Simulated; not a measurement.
# Mo4S8Si, r2SCAN: a self-consistent calculation at fixed positions

Program: an electronic-structure code (development build), plane waves with its own PAW datasets. The cell is a known structure type with other elements put in, at an estimated volume. It was generated, and needn't be a real material.

## Input

Lengths are in Å, energies in eV and positions fractional. Keys for the starting density, mixing and convergence are left out.

```yaml
crystal:
  lattice:
    - [0.0, 6.863608, 0.0]
    - [3.460236, -3.431804, 4.874028]
    - [3.460236, 3.431804, -4.874028]
  atoms:
    - { symbol: Mo, position: [0.707, 0.901, 0.099] }
    - { symbol: Mo, position: [0.095, 0.901, 0.099] }
    - { symbol: Mo, position: [0.1, 0.889, 0.689] }
    - { symbol: Mo, position: [0.1, 0.311, 0.111] }
    - { symbol: S, position: [0.404, 0.142, 0.858] }
    - { symbol: S, position: [0.88, 0.142, 0.858] }
    - { symbol: S, position: [0.865, 0.15, 0.42] }
    - { symbol: S, position: [0.865, 0.58, 0.85] }
    - { symbol: S, position: [0.918, 0.64, 0.36] }
    - { symbol: S, position: [0.362, 0.64, 0.36] }
    - { symbol: S, position: [0.368, 0.641, 0.905] }
    - { symbol: S, position: [0.368, 0.095, 0.359] }
    - { symbol: Si, position: [0.5, 0.5, 0.5] }
kpoints:
  mp_grid: { grid: [3, 3, 3], shift: [0.0, 0.5, 0.5] }
magnetization:
  spin_polarized: false
scf:
  occupations: { method: fermi_dirac }
  lower_state_search: "off"
hamiltonian:
  pseudopotentials: { kind: paw }
  xc: r2scan
basis:
  ecutwfc: 500
```

## Result

- Free energy: -27766.5484 eV per cell, -2135.8883 eV per atom (its zero depends on the PAW datasets)
- Energy extrapolated to zero smearing: -27766.5207 eV per cell
- Valence electrons: 108
- k-points at the start of the run: 8
- Spin: not polarised

Electrons near each atom are the smooth valence density's integral over a sphere (radii in Å: Mo 1.40, S 1.32, Si 1.40). The spheres may overlap, only waves up to 11 Å⁻¹ are summed, and the values aren't ionic charges.

| Atom | Electrons |
|---|---|
| Mo 1 | 12.87 |
| Mo 2 | 12.87 |
| Mo 3 | 12.95 |
| Mo 4 | 12.95 |
| S 5 | 5.56 |
| S 6 | 5.56 |
| S 7 | 5.53 |
| S 8 | 5.53 |
| S 9 | 5.46 |
| S 10 | 5.46 |
| S 11 | 5.42 |
| S 12 | 5.42 |
| Si 13 | 3.30 |

Long-wave Fourier components of the smooth valence density, as its integral over the cell times exp(-iG·r), in electrons:

| h k l | d, Å | Re | Im |
|---|---|---|---|
| 0 0 1 | 5.643 | 20.3 | -9.44 |
| 0 1 0 | 5.643 | 20.3 | 9.44 |
| 1 0 0 | 5.612 | 23.2 | -9.41 |
| 1 -1 1 | 5.612 | 23.2 | 9.41 |
| 0 1 -1 | 4.874 | 10.8 | 0.14 |
| 1 0 1 | 4.873 | 9.88 | 0.00 |
| 1 -1 0 | 4.873 | 9.88 | 0.00 |
| 0 1 1 | 3.460 | 4.20 | 0.00 |
| 1 0 -1 | 3.446 | 5.13 | 0.98 |
| 1 1 0 | 3.446 | 5.13 | 0.98 |
| 1 -2 1 | 3.446 | 5.13 | -0.98 |
| 1 -1 2 | 3.446 | 5.13 | -0.98 |
| 2 -1 1 | 3.432 | 5.95 | 0.00 |
| 1 0 2 | 2.945 | -6.81 | -10.7 |

This state isn't known to be the ground state.
